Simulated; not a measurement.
# Ru2Hf2, PBE: a self-consistent calculation at fixed positions

Program: an electronic-structure code (development build), plane waves with its own PAW datasets. The cell is disordered. It was generated, and needn't be a real material.

## Input

Lengths are in Å, energies in eV and positions fractional. Keys for the starting density, mixing and convergence are left out.

```yaml
crystal:
  lattice:
    - [3.582746, 0.091834, -0.777733]
    - [0.229218, 4.572008, 0.280226]
    - [-0.196448, -0.046828, 4.397425]
  atoms:
    - { symbol: Ru, position: [0.408865, 0.557399, 0.459875] }
    - { symbol: Ru, position: [0.213361, 0.407352, 0.934831] }
    - { symbol: Hf, position: [0.90549, 0.114052, 0.469554] }
    - { symbol: Hf, position: [0.559792, 0.890864, 0.919112] }
kpoints:
  mp_grid: { grid: [5, 4, 4], shift: [0.5, 0.5, 0.0] }
magnetization:
  spin_polarized: false
scf:
  occupations: { method: fermi_dirac }
  lower_state_search: "off"
hamiltonian:
  pseudopotentials: { kind: paw }
  xc: pbe
basis:
  ecutwfc: 420
```

## Result

- Free energy: -43198.2424 eV per cell, -10799.5606 eV per atom (its zero depends on the PAW datasets)
- Energy extrapolated to zero smearing: -43198.1644 eV per cell
- Valence electrons: 84
- k-points at the start of the run: 40
- Spin: not polarised

Electrons near each atom are the smooth valence density's integral over a sphere (radii in Å: Ru 1.40, Hf 1.40). The spheres may overlap, only waves up to 11 Å⁻¹ are summed, and the values aren't ionic charges.

| Atom | Electrons |
|---|---|
| Ru 1 | 15.44 |
| Ru 2 | 15.48 |
| Hf 3 | 24.29 |
| Hf 4 | 24.37 |

Long-wave Fourier components of the smooth valence density, as its integral over the cell times exp(-iG·r), in electrons:

| h k l | d, Å | Re | Im |
|---|---|---|---|
| 0 1 0 | 4.568 | 10.2 | -3.03 |
| 0 0 1 | 4.246 | -2.89 | 8.05 |
| 1 0 0 | 3.535 | -8.78 | 1.02 |
| 0 1 1 | 3.218 | -4.40 | 16.3 |
| 1 0 -1 | 3.148 | -20.2 | 0.07 |
| 0 1 -1 | 3.012 | 4.81 | 9.55 |
| 1 1 0 | 2.904 | 3.00 | 1.05 |
| 1 -1 0 | 2.699 | 4.40 | 44.8 |
| 1 1 -1 | 2.615 | -42.0 | 16.0 |
| 1 -1 -1 | 2.570 | -7.44 | 2.26 |
| 1 0 1 | 2.425 | -15.3 | -12.9 |
| 0 2 0 | 2.284 | 12.7 | 1.63 |
| 1 1 1 | 2.226 | -35.3 | -11.6 |
| 0 0 2 | 2.123 | 28.7 | 23.5 |

This state isn't known to be the ground state.
